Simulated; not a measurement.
# S4F4, a composed functional: a self-consistent calculation at fixed positions

Program: an electronic-structure code (development build), plane waves with its own PAW datasets. The cell is a known structure type with other elements put in, then strained and with its atoms displaced. It was generated, and needn't be a real material.

## Input

Lengths are in Å, energies in eV and positions fractional. Keys for the starting density, mixing and convergence are left out.

```yaml
crystal:
  lattice:
    - [4.780117, 0.018765, 0.005253]
    - [0.02209, 5.589006, -0.00326]
    - [0.005571, -0.002936, 5.072036]
  atoms:
    - { symbol: S, position: [0.208612, 0.990696, 0.234286] }
    - { symbol: S, position: [0.788251, 0.998923, 0.208564] }
    - { symbol: S, position: [0.24625, 0.428508, 0.740204] }
    - { symbol: S, position: [0.748903, 0.516215, 0.706107] }
    - { symbol: F, position: [0.205497, 0.532224, 0.211932] }
    - { symbol: F, position: [0.754434, 0.471396, 0.258625] }
    - { symbol: F, position: [0.267459, 0.882801, 0.649762] }
    - { symbol: F, position: [0.833439, 0.114427, 0.641986] }
kpoints:
  mp_grid: { grid: [2, 2, 2], shift: [0, 0, 0] }
magnetization:
  spin_polarized: false
scf:
  occupations: { method: gaussian, width: 0.1173 }
hamiltonian:
  pseudopotentials: { kind: paw }
  xc: { preset: r2scan0, exx: 0.333 }
basis:
  ecutwfc: 500
```

## Result

The hybrid ran on the mesh above. Its free energy and density were then corrected to a 4×3×4 mesh, by adding the change that an r2SCAN run showed between the two meshes.

- Free energy: -6841.5155 eV per cell, -855.1894 eV per atom (its zero depends on the PAW datasets)
- Valence electrons: 52
- k-points at the start of the run: 8
- Spin: not polarised

Electrons near each atom are the smooth valence density's integral over a sphere (radii in Å: S 1.32, F 0.96). The spheres may overlap, only waves up to 11 Å⁻¹ are summed, and the values aren't ionic charges.

| Atom | Electrons |
|---|---|
| S 1 | 4.95 |
| S 2 | 5.00 |
| S 3 | 4.70 |
| S 4 | 4.65 |
| F 5 | 6.56 |
| F 6 | 6.56 |
| F 7 | 6.60 |
| F 8 | 6.61 |

Long-wave Fourier components of the smooth valence density, as its integral over the cell times exp(-iG·r), in electrons:

| h k l | d, Å | Re | Im |
|---|---|---|---|
| 0 1 0 | 5.589 | -2.65 | -0.95 |
| 0 0 1 | 5.072 | -6.60 | -2.51 |
| 1 0 0 | 4.780 | 6.63 | -0.63 |
| 0 1 -1 | 3.758 | -5.59 | -6.19 |
| 0 1 1 | 3.754 | -3.14 | 7.01 |
| 1 1 0 | 3.647 | 9.72 | -2.98 |
| 1 -1 0 | 3.619 | -6.43 | 1.18 |
| 1 0 1 | 3.482 | 0.51 | -3.03 |
| 1 0 -1 | 3.475 | -2.04 | -0.07 |
| 1 1 1 | 2.962 | -2.52 | 7.45 |
| 1 1 -1 | 2.960 | -7.01 | 0.33 |
| 1 -1 1 | 2.949 | 0.76 | 0.44 |
| 1 -1 -1 | 2.942 | 4.35 | 1.52 |
| 0 2 0 | 2.794 | 18.4 | 1.21 |

This state isn't known to be the ground state.
